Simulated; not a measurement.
# SePt, r2SCAN: a self-consistent calculation at fixed positions

Program: an electronic-structure code (development build), plane waves with its own PAW datasets. The cell is a known structure type with other elements put in, then strained and with its atoms displaced. It was generated, and needn't be a real material.

## Input

Lengths are in Å, energies in eV and positions fractional. Keys for the starting density, mixing and convergence are left out.

```yaml
crystal:
  lattice:
    - [3.40553, -0.000255, 0.022031]
    - [-0.000255, 3.421461, 0.038481]
    - [0.022031, 0.038481, 3.428696]
  atoms:
    - { symbol: Se, position: [0.062643, 0.009016, 0.041035] }
    - { symbol: Pt, position: [0.500316, 0.462296, 0.538859] }
kpoints:
  mp_grid: { grid: [5, 5, 5], shift: [0.5, 0.0, 0.0] }
magnetization:
  spin_polarized: false
scf:
  occupations: { method: fermi_dirac, width: 0.0689 }
  lower_state_search: "off"
hamiltonian:
  pseudopotentials: { kind: paw }
  xc: r2scan
basis:
  ecutwfc: 500
```

## Result

- Free energy: -18013.9569 eV per cell, -9006.9784 eV per atom (its zero depends on the PAW datasets)
- Energy extrapolated to zero smearing: -18013.9464 eV per cell
- Valence electrons: 34
- k-points at the start of the run: 63
- Spin: not polarised

Electrons near each atom are the smooth valence density's integral over a sphere (radii in Å: Se 1.40, Pt 1.40). The spheres may overlap, only waves up to 11 Å⁻¹ are summed, and the values aren't ionic charges.

| Atom | Electrons |
|---|---|
| Se 1 | 14.78 |
| Pt 2 | 16.67 |

Long-wave Fourier components of the smooth valence density, as its integral over the cell times exp(-iG·r), in electrons:

| h k l | d, Å | Re | Im |
|---|---|---|---|
| 0 0 1 | 3.428 | -0.48 | -0.04 |
| 0 1 0 | 3.421 | -0.13 | -3.52 |
| 1 0 0 | 3.405 | -1.32 | -4.46 |
| 0 1 1 | 2.449 | 17.6 | -2.92 |
| 1 0 1 | 2.432 | 15.7 | -7.68 |
| 1 -1 0 | 2.414 | 17.0 | -5.05 |
| 1 1 0 | 2.413 | 16.6 | -1.96 |
| 1 0 -1 | 2.400 | 17.3 | 0.83 |
| 0 1 -1 | 2.395 | 16.4 | 5.76 |
| 1 1 1 | 1.997 | -0.50 | -4.98 |
| 1 -1 -1 | 1.980 | 1.36 | -0.64 |
| 1 -1 1 | 1.967 | 0.81 | -1.39 |
| 1 1 -1 | 1.950 | 2.00 | -4.26 |
| 0 0 2 | 1.714 | 9.94 | -5.48 |

This state isn't known to be the ground state.
